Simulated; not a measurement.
# Co2V4O8, r2SCAN: a self-consistent calculation at fixed positions

Program: an electronic-structure code (development build), plane waves with its own PAW datasets. The cell is a known structure type with other elements put in, at an estimated volume. It was generated, and needn't be a real material.

## Input

Lengths are in Å, energies in eV and positions fractional. Keys for the starting density, mixing and convergence are left out.

```yaml
crystal:
  lattice:
    - [0.0, 4.08800436, 4.08800436]
    - [4.08800436, 0.0, 4.08800436]
    - [4.08800436, 4.08800436, 0.0]
  atoms:
    - { symbol: Co, position: [0.125, 0.125, 0.125] }
    - { symbol: Co, position: [0.875, 0.875, 0.875] }
    - { symbol: V, position: [0.5, 0.5, 0.5] }
    - { symbol: V, position: [0.0, 0.5, 0.5] }
    - { symbol: V, position: [0.5, 0.5, 0.0] }
    - { symbol: V, position: [0.5, 0.0, 0.5] }
    - { symbol: O, position: [0.2617, 0.2617, 0.2617] }
    - { symbol: O, position: [0.2851, 0.7383, 0.7383] }
    - { symbol: O, position: [0.2617, 0.2617, 0.7149] }
    - { symbol: O, position: [0.7383, 0.2851, 0.7383] }
    - { symbol: O, position: [0.7149, 0.2617, 0.2617] }
    - { symbol: O, position: [0.7383, 0.7383, 0.7383] }
    - { symbol: O, position: [0.2617, 0.7149, 0.2617] }
    - { symbol: O, position: [0.7383, 0.7383, 0.2851] }
kpoints:
  mp_grid: { grid: [4, 4, 4], shift: [0.0, 0.0, 0.0] }
magnetization:
  spin_polarized: false
scf:
  occupations: { method: fermi_dirac }
  lower_state_search: "off"
hamiltonian:
  pseudopotentials: { kind: paw }
  xc: r2scan
basis:
  ecutwfc: 500
```

## Result

- Free energy: -26485.3895 eV per cell, -1891.8135 eV per atom (its zero depends on the PAW datasets)
- Energy extrapolated to zero smearing: -26485.1396 eV per cell
- Valence electrons: 134
- k-points at the start of the run: 8
- Spin: not polarised

Electrons near each atom are the smooth valence density's integral over a sphere (radii in Å: Co 1.39, V 1.40, O 0.95). The spheres may overlap, only waves up to 11 Å⁻¹ are summed, and the values aren't ionic charges.

| Atom | Electrons |
|---|---|
| Co 1 | 17.05 |
| Co 2 | 17.05 |
| V 3 | 13.37 |
| V 4 | 13.37 |
| V 5 | 13.37 |
| V 6 | 13.37 |
| O 7 | 5.84 |
| O 8 | 5.84 |
| O 9 | 5.84 |
| O 10 | 5.84 |
| O 11 | 5.84 |
| O 12 | 5.84 |
| O 13 | 5.84 |
| O 14 | 5.84 |

Long-wave Fourier components of the smooth valence density, as its integral over the cell times exp(-iG·r), in electrons:

| h k l | d, Å | Re | Im |
|---|---|---|---|
| 0 0 1 | 4.720 | -4.75 | 0.00 |
| 0 1 0 | 4.720 | -4.75 | 0.00 |
| 1 0 0 | 4.720 | -4.75 | 0.00 |
| 1 1 1 | 4.720 | 4.75 | 0.00 |
| 0 1 -1 | 2.891 | 25.4 | 0.00 |
| 1 0 -1 | 2.891 | 25.4 | 0.00 |
| 1 1 2 | 2.891 | -25.4 | 0.00 |
| 1 2 1 | 2.891 | -25.4 | 0.00 |
| 1 -1 0 | 2.891 | 25.4 | 0.00 |
| 2 1 1 | 2.891 | -25.4 | 0.00 |
| 0 1 2 | 2.465 | -28.9 | 0.00 |
| 0 2 1 | 2.465 | -28.9 | 0.00 |
| 1 0 2 | 2.465 | -28.9 | 0.00 |
| 1 1 -1 | 2.465 | 28.9 | 0.00 |

This state isn't known to be the ground state.
